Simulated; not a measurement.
# O6V2Se4, r2SCAN +U: a self-consistent calculation at fixed positions

Program: an electronic-structure code (development build), plane waves with its own PAW datasets. The cell is a known structure type with other elements put in, at an estimated volume. It was generated, and needn't be a real material.

## Input

Lengths are in Å, energies in eV and positions fractional. Keys for the starting density, mixing and convergence are left out.

```yaml
crystal:
  lattice:
    - [1.91536002, 5.10297973, -6.17481157]
    - [3.83071902, 0.0, 0.0]
    - [-1.91536002, 1.70099324, 6.17481157]
  atoms:
    - { symbol: O, position: [0.0, 0.5, 0.0] }
    - { symbol: O, position: [0.5, 0.5, 0.5] }
    - { symbol: V, position: [0.0, 0.0, 0.0], spin: 2.0 }
    - { symbol: V, position: [0.5, 0.0, 0.5], spin: 2.0 }
    - { symbol: O, position: [0.4195, 0.161, 0.7415] }
    - { symbol: O, position: [0.9195, 0.161, 0.2415] }
    - { symbol: O, position: [0.0805, 0.839, 0.7585] }
    - { symbol: O, position: [0.5805, 0.839, 0.2585] }
    - { symbol: Se, position: [0.3235, 0.353, 0.0295] }
    - { symbol: Se, position: [0.8235, 0.353, 0.5295] }
    - { symbol: Se, position: [0.1765, 0.647, 0.4705] }
    - { symbol: Se, position: [0.6765, 0.647, 0.9705] }
kpoints:
  mp_grid: { grid: [3, 5, 4], shift: [0.5, 0.0, 0.0] }
magnetization:
  spin_polarized: true
  magnetic_field: -6.72
scf:
  occupations: { method: fermi_dirac }
  lower_state_search: full
hamiltonian:
  pseudopotentials: { kind: paw }
  xc: r2scan
  hubbard:
    projectors: all-electron-ortho-atomic
    sites: [{ species: V, l: d, u_eff: 1.12 }]
basis:
  ecutwfc: 500
```

## Result

- Free energy: -31141.2643 eV per cell, -2595.1054 eV per atom (its zero depends on the PAW datasets)
- Energy extrapolated to zero smearing: -31141.1305 eV per cell
- Valence electrons: 126
- k-points at the start of the run: 31 (the crystal's symmetry wasn't imposed)
- Spin: collinear
- Total spin moment of the cell: about 0.0 μB

Electrons near each atom are the smooth valence density's integral over a sphere (radii in Å: O 0.95, V 1.40, Se 1.40). The spheres may overlap, only waves up to 11 Å⁻¹ are summed, and the values aren't ionic charges. The spin moments are the program's own, from other spheres that don't overlap.

| Atom | Electrons | Spin moment, μB |
|---|---|---|
| O 1 | 5.68 | 0.08 |
| O 2 | 5.68 | -0.09 |
| V 3 | 12.68 | -1.42 |
| V 4 | 12.68 | 1.42 |
| O 5 | 5.49 | 0.03 |
| O 6 | 5.49 | -0.03 |
| O 7 | 5.50 | -0.01 |
| O 8 | 5.50 | 0.01 |
| Se 9 | 14.55 | 0.19 |
| Se 10 | 14.55 | -0.19 |
| Se 11 | 14.55 | 0.17 |
| Se 12 | 14.55 | -0.17 |

Long-wave Fourier components of the smooth valence density, as its integral over the cell times exp(-iG·r), in electrons:

| h k l | d, Å | Re | Im |
|---|---|---|---|
| 1 0 -1 | 6.175 | 8.41 | 0.00 |
| 1 1 -1 | 3.659 | -9.80 | 0.00 |
| 0 1 0 | 3.659 | -9.77 | 0.00 |
| 2 0 0 | 3.280 | 9.32 | -0.01 |
| 1 0 1 | 3.280 | 9.33 | 0.00 |
| 2 0 -2 | 3.087 | -22.8 | 0.00 |
| 2 1 -2 | 2.804 | 28.6 | 0.00 |
| 1 -1 -1 | 2.804 | 28.6 | 0.00 |
| 3 0 -1 | 2.622 | 43.7 | 0.00 |
| 0 0 2 | 2.622 | 43.7 | 0.00 |
| 1 -1 1 | 2.544 | 60.6 | 0.00 |
| 2 1 0 | 2.544 | 60.6 | 0.00 |
| 3 1 -1 | 2.352 | -9.71 | -0.01 |
| 0 1 -2 | 2.352 | -9.72 | 0.01 |

This state isn't known to be the ground state.
